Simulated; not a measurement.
# Br2Cu6S6, r2SCAN: a self-consistent calculation at fixed positions

Program: an electronic-structure code (development build), plane waves with its own PAW datasets. The cell is a slab in vacuum. It was generated, and needn't be a real material.

## Input

Lengths are in Å, energies in eV and positions fractional. Keys for the starting density, mixing and convergence are left out.

```yaml
crystal:
  lattice:
    - [6.438125, 0.0, 0.0]
    - [-0.372523, 6.368309, 0.0]
    - [0.0, 0.0, 16.725223]
  atoms:
    - { symbol: Br, position: [0.196922, 0.156231, 0.089183] }
    - { symbol: Br, position: [0.733806, 0.730527, 0.314711] }
    - { symbol: Cu, position: [0.399221, 0.492253, 0.090938] }
    - { symbol: Cu, position: [0.161144, 0.355977, 0.187987] }
    - { symbol: Cu, position: [0.503542, 0.20406, 0.135146] }
    - { symbol: Cu, position: [0.509929, 0.405513, 0.300618] }
    - { symbol: Cu, position: [0.749732, 0.539745, 0.176325] }
    - { symbol: Cu, position: [0.415939, 0.682541, 0.228936] }
    - { symbol: S, position: [0.08824, 0.685591, 0.131416] }
    - { symbol: S, position: [0.271492, 0.107814, 0.286694] }
    - { symbol: S, position: [0.766543, 0.358793, 0.041714] }
    - { symbol: S, position: [0.816307, 0.22748, 0.243968] }
    - { symbol: S, position: [0.571306, 0.828981, 0.097834] }
    - { symbol: S, position: [0.229078, 0.508666, 0.322186] }
kpoints:
  mp_grid: { grid: [3, 3, 1], shift: [0.5, 0.5, 0.0] }
magnetization:
  spin_polarized: false
scf:
  occupations: { method: fermi_dirac }
  lower_state_search: "off"
hamiltonian:
  pseudopotentials: { kind: paw }
  xc: r2scan
basis:
  ecutwfc: 500
```

## Result

- Free energy: -50803.3411 eV per cell, -3628.8101 eV per atom (its zero depends on the PAW datasets)
- Energy extrapolated to zero smearing: -50803.1310 eV per cell
- Valence electrons: 164
- k-points at the start of the run: 5
- Spin: not polarised

Electrons near each atom are the smooth valence density's integral over a sphere (radii in Å: Br 1.40, Cu 1.40, S 1.32). The spheres may overlap, only waves up to 11 Å⁻¹ are summed, and the values aren't ionic charges.

| Atom | Electrons |
|---|---|
| Br 1 | 6.52 |
| Br 2 | 6.09 |
| Cu 3 | 18.82 |
| Cu 4 | 19.07 |
| Cu 5 | 18.97 |
| Cu 6 | 19.02 |
| Cu 7 | 18.58 |
| Cu 8 | 18.74 |
| S 9 | 5.15 |
| S 10 | 5.08 |
| S 11 | 5.03 |
| S 12 | 5.18 |
| S 13 | 5.15 |
| S 14 | 5.47 |

Long-wave Fourier components of the smooth valence density, as its integral over the cell times exp(-iG·r), in electrons:

| h k l | d, Å | Re | Im |
|---|---|---|---|
| 0 0 1 | 16.725 | 54.1 | -131 |
| 0 0 2 | 8.363 | -59.9 | -63.9 |
| 1 0 0 | 6.427 | -52.0 | -15.5 |
| 0 1 0 | 6.368 | -63.3 | -22.8 |
| 1 0 1 | 5.999 | -27.8 | 34.6 |
| 1 0 -1 | 5.999 | -2.41 | -47.2 |
| 0 1 1 | 5.952 | -33.3 | 38.9 |
| 0 1 -1 | 5.952 | -2.22 | -64.4 |
| 0 0 3 | 5.575 | -32.6 | 4.13 |
| 1 0 2 | 5.096 | 7.37 | 19.8 |
| 1 0 -2 | 5.096 | 24.9 | -9.88 |
| 0 1 2 | 5.066 | 12.9 | 21.8 |
| 0 1 -2 | 5.066 | 40.9 | -20.0 |
| 1 -1 0 | 4.662 | 30.2 | 0.27 |

This state isn't known to be the ground state.
